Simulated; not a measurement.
# Ta2Te8, a composed functional: a self-consistent calculation at fixed positions

Program: an electronic-structure code (development build), plane waves with its own PAW datasets. The cell matches entry 1534271 of the Crystallography Open Database, at 0.995 times its volume per atom.

## Input

Lengths are in Å, energies in eV and positions fractional. Keys for the starting density, mixing and convergence are left out.

```yaml
crystal:
  lattice:
    - [6.502534, 0.0, 0.0]
    - [0.0, 6.502534, 0.0]
    - [0.0, 0.0, 6.797015]
  atoms:
    - { symbol: Ta, position: [0.0, 0.0, 0.2245] }
    - { symbol: Ta, position: [0.0, 0.0, 0.7245] }
    - { symbol: Te, position: [0.144, 0.328, 0.0] }
    - { symbol: Te, position: [0.672, 0.144, 0.0] }
    - { symbol: Te, position: [0.856, 0.672, 0.0] }
    - { symbol: Te, position: [0.328, 0.856, 0.0] }
    - { symbol: Te, position: [0.856, 0.328, 0.5] }
    - { symbol: Te, position: [0.328, 0.144, 0.5] }
    - { symbol: Te, position: [0.144, 0.672, 0.5] }
    - { symbol: Te, position: [0.672, 0.856, 0.5] }
kpoints:
  mp_grid: { grid: [3, 3, 3], shift: [0.5, 0.5, 0.0] }
magnetization:
  spin_polarized: false
scf:
  occupations: { method: fermi_dirac }
  lower_state_search: "off"
hamiltonian:
  pseudopotentials: { kind: paw }
  xc: { exchange: b88, correlation: lyp }
basis:
  ecutwfc: 420
```

## Result

- Free energy: -75890.4363 eV per cell, -7589.0436 eV per atom (its zero depends on the PAW datasets)
- Energy extrapolated to zero smearing: -75890.3680 eV per cell
- Valence electrons: 154
- k-points at the start of the run: 6
- Spin: not polarised

Electrons near each atom are the smooth valence density's integral over a sphere (radii in Å: Ta 1.40, Te 1.40). The spheres may overlap, only waves up to 11 Å⁻¹ are summed, and the values aren't ionic charges.

| Atom | Electrons |
|---|---|
| Ta 1 | 11.20 |
| Ta 2 | 11.20 |
| Te 3 | 14.17 |
| Te 4 | 14.17 |
| Te 5 | 14.17 |
| Te 6 | 14.17 |
| Te 7 | 14.17 |
| Te 8 | 14.17 |
| Te 9 | 14.17 |
| Te 10 | 14.17 |

Long-wave Fourier components of the smooth valence density, as its integral over the cell times exp(-iG·r), in electrons:

| h k l | d, Å | Re | Im |
|---|---|---|---|
| 0 1 0 | 6.503 | 30.2 | 0.00 |
| 1 0 0 | 6.503 | 30.2 | 0.00 |
| 1 1 0 | 4.598 | -9.84 | 0.00 |
| 1 -1 0 | 4.598 | -9.84 | 0.00 |
| 0 0 2 | 3.398 | 68.6 | -4.79 |
| 0 2 0 | 3.251 | -17.6 | 0.00 |
| 2 0 0 | 3.251 | -17.6 | 0.00 |
| 0 1 2 | 3.012 | -7.00 | -4.24 |
| 0 1 -2 | 3.012 | -7.00 | 4.24 |
| 1 0 2 | 3.012 | -7.00 | -4.24 |
| 1 0 -2 | 3.012 | -7.00 | 4.24 |
| 1 2 0 | 2.908 | 3.91 | 0.00 |
| 1 -2 0 | 2.908 | 3.91 | 0.00 |
| 2 1 0 | 2.908 | 3.91 | 0.00 |

This state isn't known to be the ground state.
